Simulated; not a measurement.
# Sc4O8Co4, PBE +U: a self-consistent calculation at fixed positions

Program: an electronic-structure code (development build), plane waves with its own PAW datasets. The cell is a known structure type with other elements put in, at an estimated volume. It was generated, and needn't be a real material.

## Input

Lengths are in Å, energies in eV and positions fractional. Keys for the starting density, mixing and convergence are left out.

```yaml
crystal:
  lattice:
    - [0.0, 5.54364313, 0.0]
    - [-1.60031217, 2.77182157, 11.24139794]
    - [1.60031217, 2.77182157, 11.24139794]
  atoms:
    - { symbol: Sc, position: [0.0, 0.0, 0.0] }
    - { symbol: Sc, position: [0.5, 0.5, 0.5] }
    - { symbol: Sc, position: [0.25, 0.75, 0.75] }
    - { symbol: Sc, position: [0.75, 0.25, 0.25] }
    - { symbol: O, position: [0.28865, 0.04475, 0.04465] }
    - { symbol: O, position: [0.78865, 0.54475, 0.54465] }
    - { symbol: O, position: [0.37195, 0.29475, 0.29465] }
    - { symbol: O, position: [0.87195, 0.79475, 0.79465] }
    - { symbol: O, position: [0.12805, 0.20535, 0.20525] }
    - { symbol: O, position: [0.62805, 0.70535, 0.70525] }
    - { symbol: O, position: [0.2114, 0.4553, 0.4553] }
    - { symbol: O, position: [0.7114, 0.9553, 0.9553] }
    - { symbol: Co, position: [0.20835, 0.12505, 0.12495], spin: 3.0 }
    - { symbol: Co, position: [0.70835, 0.62505, 0.62495], spin: 3.0 }
    - { symbol: Co, position: [0.29165, 0.37505, 0.37495], spin: 3.0 }
    - { symbol: Co, position: [0.79165, 0.87505, 0.87495], spin: 3.0 }
kpoints:
  mp_grid: { grid: [4, 6, 6], shift: [0.0, 0.5, 0.5] }
magnetization:
  spin_polarized: true
scf:
  occupations: { method: fermi_dirac }
hamiltonian:
  pseudopotentials: { kind: paw }
  xc: pbe
  hubbard: { projectors: atomic, sites: [{ species: Co, l: d, u_eff: 2.65 }] }
basis:
  ecutwfc: 420
```

## Result

- Free energy: -33598.6753 eV per cell, -2099.9172 eV per atom (its zero depends on the PAW datasets)
- Energy extrapolated to zero smearing: -33598.6735 eV per cell
- Valence electrons: 160
- k-points at the start of the run: 72
- Spin: collinear
- Total spin moment of the cell: about 8.0 μB

Electrons near each atom are the smooth valence density's integral over a sphere (radii in Å: Sc 1.40, O 0.95, Co 1.39). The spheres may overlap, only waves up to 11 Å⁻¹ are summed, and the values aren't ionic charges. The spin moments are the program's own, from other spheres that don't overlap.

| Atom | Electrons | Spin moment, μB |
|---|---|---|
| Sc 1 | 10.07 | 0.00 |
| Sc 2 | 10.07 | 0.00 |
| Sc 3 | 10.07 | 0.00 |
| Sc 4 | 10.07 | 0.00 |
| O 5 | 5.82 | 0.02 |
| O 6 | 5.82 | 0.02 |
| O 7 | 5.82 | 0.02 |
| O 8 | 5.82 | 0.02 |
| O 9 | 5.82 | 0.02 |
| O 10 | 5.82 | 0.02 |
| O 11 | 5.82 | 0.02 |
| O 12 | 5.82 | 0.02 |
| Co 13 | 17.00 | 1.74 |
| Co 14 | 17.00 | 1.74 |
| Co 15 | 17.00 | 1.74 |
| Co 16 | 17.00 | 1.74 |

Long-wave Fourier components of the smooth valence density, as its integral over the cell times exp(-iG·r), in electrons:

| h k l | d, Å | Re | Im |
|---|---|---|---|
| 0 2 2 | 5.621 | -6.20 | 0.00 |
| 0 4 4 | 2.810 | 51.5 | 0.00 |
| 1 0 1 | 2.772 | -17.6 | -0.01 |
| 1 1 0 | 2.772 | -17.6 | 0.01 |
| 2 1 1 | 2.772 | -17.5 | 0.00 |
| 1 2 1 | 2.691 | -56.2 | 0.02 |
| 1 1 2 | 2.691 | -56.2 | -0.01 |
| 1 -1 0 | 2.691 | 56.2 | 0.02 |
| 1 0 -1 | 2.691 | 56.2 | -0.02 |
| 2 2 2 | 2.691 | 56.2 | 0.00 |
| 2 0 0 | 2.691 | -56.2 | 0.00 |
| 1 3 2 | 2.486 | 36.9 | 0.00 |
| 1 2 3 | 2.486 | 36.9 | 0.01 |
| 1 -2 -1 | 2.486 | 36.9 | 0.00 |

This state isn't known to be the ground state.
